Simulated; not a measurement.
# Ge2YbRh2, a composed functional: a self-consistent calculation at fixed positions

Program: an electronic-structure code (development build), plane waves with its own PAW datasets. The cell matches entry 1538027 of the Crystallography Open Database, at 1.045 times its volume per atom.

## Input

Lengths are in Å, energies in eV and positions fractional. Keys for the starting density, mixing and convergence are left out.

```yaml
crystal:
  lattice:
    - [0.0, 4.121559, 0.0]
    - [4.121559, 0.0, 0.0]
    - [2.06078, 2.06078, -5.106289]
  atoms:
    - { symbol: Ge, position: [0.375, 0.375, 0.25] }
    - { symbol: Ge, position: [0.625, 0.625, 0.75] }
    - { symbol: Yb, position: [0.0, 0.0, 0.0] }
    - { symbol: Rh, position: [0.75, 0.25, 0.5] }
    - { symbol: Rh, position: [0.25, 0.75, 0.5] }
kpoints:
  mp_grid: { grid: [3, 3, 2], shift: [0, 0, 0] }
magnetization:
  spin_polarized: false
scf:
  occupations: { method: fermi_dirac }
hamiltonian:
  pseudopotentials: { kind: paw }
  xc:
    exchange: pbe
    correlation: pbe
    exx: { coeff: 0.418, omega: 0.176 }
basis:
  ecutwfc: 420
```

## Result

The hybrid ran on the mesh above. Its free energy and density were then corrected to a 5×5×4 mesh, by adding the change that a PBE run showed between the two meshes.

- Free energy: -35203.6377 eV per cell, -7040.7275 eV per atom (its zero depends on the PAW datasets)
- Valence electrons: 86
- k-points at the start of the run: 8
- Spin: not polarised

Electrons near each atom are the smooth valence density's integral over a sphere (radii in Å: Ge 1.40, Yb 1.40, Rh 1.40). The spheres may overlap, only waves up to 11 Å⁻¹ are summed, and the values aren't ionic charges.

| Atom | Electrons |
|---|---|
| Ge 1 | 13.39 |
| Ge 2 | 13.39 |
| Yb 3 | 22.21 |
| Rh 4 | 16.56 |
| Rh 5 | 16.56 |

Long-wave Fourier components of the smooth valence density, as its integral over the cell times exp(-iG·r), in electrons:

| h k l | d, Å | Re | Im |
|---|---|---|---|
| 0 0 1 | 5.106 | -8.22 | 0.00 |
| 0 1 1 | 3.822 | 3.29 | 0.00 |
| 1 0 1 | 3.822 | 3.29 | 0.00 |
| 0 1 0 | 3.822 | 3.29 | 0.00 |
| 1 0 0 | 3.822 | 3.29 | 0.00 |
| 1 1 1 | 2.914 | 14.3 | 0.00 |
| 1 -1 0 | 2.914 | 14.3 | 0.00 |
| 0 1 2 | 2.625 | 27.8 | 0.00 |
| 0 1 -1 | 2.625 | 27.8 | 0.00 |
| 1 0 2 | 2.625 | 27.8 | 0.00 |
| 1 0 -1 | 2.625 | 27.8 | 0.00 |
| 0 0 2 | 2.553 | 15.6 | 0.00 |
| 1 1 0 | 2.531 | 33.0 | 0.00 |
| 1 1 2 | 2.531 | 33.0 | 0.00 |

This state isn't known to be the ground state.
